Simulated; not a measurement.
# Cu4O8Ag4, PBE +U: a self-consistent calculation at fixed positions

Program: an electronic-structure code (development build), plane waves with its own PAW datasets. The cell matches entry 3000419 of the Crystallography Open Database, at 1.029 times its volume per atom.

## Input

Lengths are in Å, energies in eV and positions fractional. Keys for the starting density, mixing and convergence are left out.

```yaml
crystal:
  lattice:
    - [1.53415147, 2.65722707, 0.0]
    - [4.6024544, -2.65722707, 0.0]
    - [0.0, 0.0, 12.51451624]
  atoms:
    - { symbol: Cu, position: [0.0, 0.0, 0.0], spin: 1.0 }
    - { symbol: Cu, position: [0.5, 0.5, 0.0], spin: 1.0 }
    - { symbol: Cu, position: [0.0, 0.0, 0.5], spin: 1.0 }
    - { symbol: Cu, position: [0.5, 0.5, 0.5], spin: 1.0 }
    - { symbol: O, position: [0.0, 0.33333, 0.08333], spin: 0.0 }
    - { symbol: O, position: [0.5, 0.83333, 0.08333], spin: 0.0 }
    - { symbol: O, position: [0.0, 0.66667, 0.58333], spin: 0.0 }
    - { symbol: O, position: [0.5, 0.16667, 0.58333], spin: 0.0 }
    - { symbol: O, position: [0.0, 0.33333, 0.41667], spin: 0.0 }
    - { symbol: O, position: [0.5, 0.83333, 0.41667], spin: 0.0 }
    - { symbol: O, position: [0.0, 0.66667, 0.91667], spin: 0.0 }
    - { symbol: O, position: [0.5, 0.16667, 0.91667], spin: 0.0 }
    - { symbol: Ag, position: [0.0, 0.33333, 0.25], spin: 0.0 }
    - { symbol: Ag, position: [0.5, 0.83333, 0.25], spin: 0.0 }
    - { symbol: Ag, position: [0.0, 0.66667, 0.75], spin: 0.0 }
    - { symbol: Ag, position: [0.5, 0.16667, 0.75], spin: 0.0 }
kpoints:
  mp_grid: { grid: [6, 4, 2], shift: [0.5, 0.5, 0.5] }
magnetization:
  spin_polarized: true
scf:
  occupations: { method: fermi_dirac, width: 0.0872 }
  lower_state_search: "off"
hamiltonian:
  pseudopotentials: { kind: paw }
  xc: pbe
  hubbard:
    projectors: all-electron-ortho-atomic
    sites: [{ species: Cu, l: d, u: 3.26, j: 1.0 }]
basis:
  ecutwfc: 420
```

## Result

- Free energy: -61385.3943 eV per cell, -3836.5871 eV per atom (its zero depends on the PAW datasets)
- Energy extrapolated to zero smearing: -61385.3307 eV per cell
- Valence electrons: 200
- k-points at the start of the run: 6
- Spin: collinear
- Total spin moment of the cell: about 7.1 μB

Electrons near each atom are the smooth valence density's integral over a sphere (radii in Å: Cu 1.40, O 0.95, Ag 1.40). The spheres may overlap, only waves up to 11 Å⁻¹ are summed, and the values aren't ionic charges. The spin moments are the program's own, from other spheres that don't overlap.

| Atom | Electrons | Spin moment, μB |
|---|---|---|
| Cu 1 | 18.81 | 0.83 |
| Cu 2 | 18.81 | 0.83 |
| Cu 3 | 18.81 | 0.83 |
| Cu 4 | 18.81 | 0.83 |
| O 5 | 5.59 | 0.42 |
| O 6 | 5.59 | 0.42 |
| O 7 | 5.59 | 0.42 |
| O 8 | 5.59 | 0.42 |
| O 9 | 5.59 | 0.42 |
| O 10 | 5.59 | 0.42 |
| O 11 | 5.59 | 0.42 |
| O 12 | 5.59 | 0.42 |
| Ag 13 | 18.07 | 0.06 |
| Ag 14 | 18.07 | 0.06 |
| Ag 15 | 18.07 | 0.06 |
| Ag 16 | 18.07 | 0.06 |

Long-wave Fourier components of the smooth valence density, as the integral over the cell of the density times exp(-iG·r), in electrons:

| h k l | d, Å | Re | Im |
|---|---|---|---|
| 0 0 2 | 6.257 | 24.7 | 0.00 |
| 0 0 4 | 3.129 | 92.3 | 0.00 |
| 0 2 0 | 2.657 | 15.3 | 0.00 |
| 1 1 0 | 2.657 | 15.3 | 0.00 |
| 1 -1 0 | 2.657 | 15.3 | 0.00 |
| 0 2 1 | 2.599 | 52.5 | 0.00 |
| 0 2 -1 | 2.599 | -52.5 | 0.00 |
| 1 1 1 | 2.599 | -52.5 | 0.00 |
| 1 1 -1 | 2.599 | 52.5 | 0.00 |
| 1 -1 1 | 2.599 | 52.5 | 0.00 |
| 1 -1 -1 | 2.599 | -52.5 | 0.00 |
| 0 2 2 | 2.446 | 65.6 | 0.00 |
| 0 2 -2 | 2.446 | 65.6 | 0.00 |
| 1 1 2 | 2.446 | 65.6 | 0.00 |

This state isn't known to be the ground state.
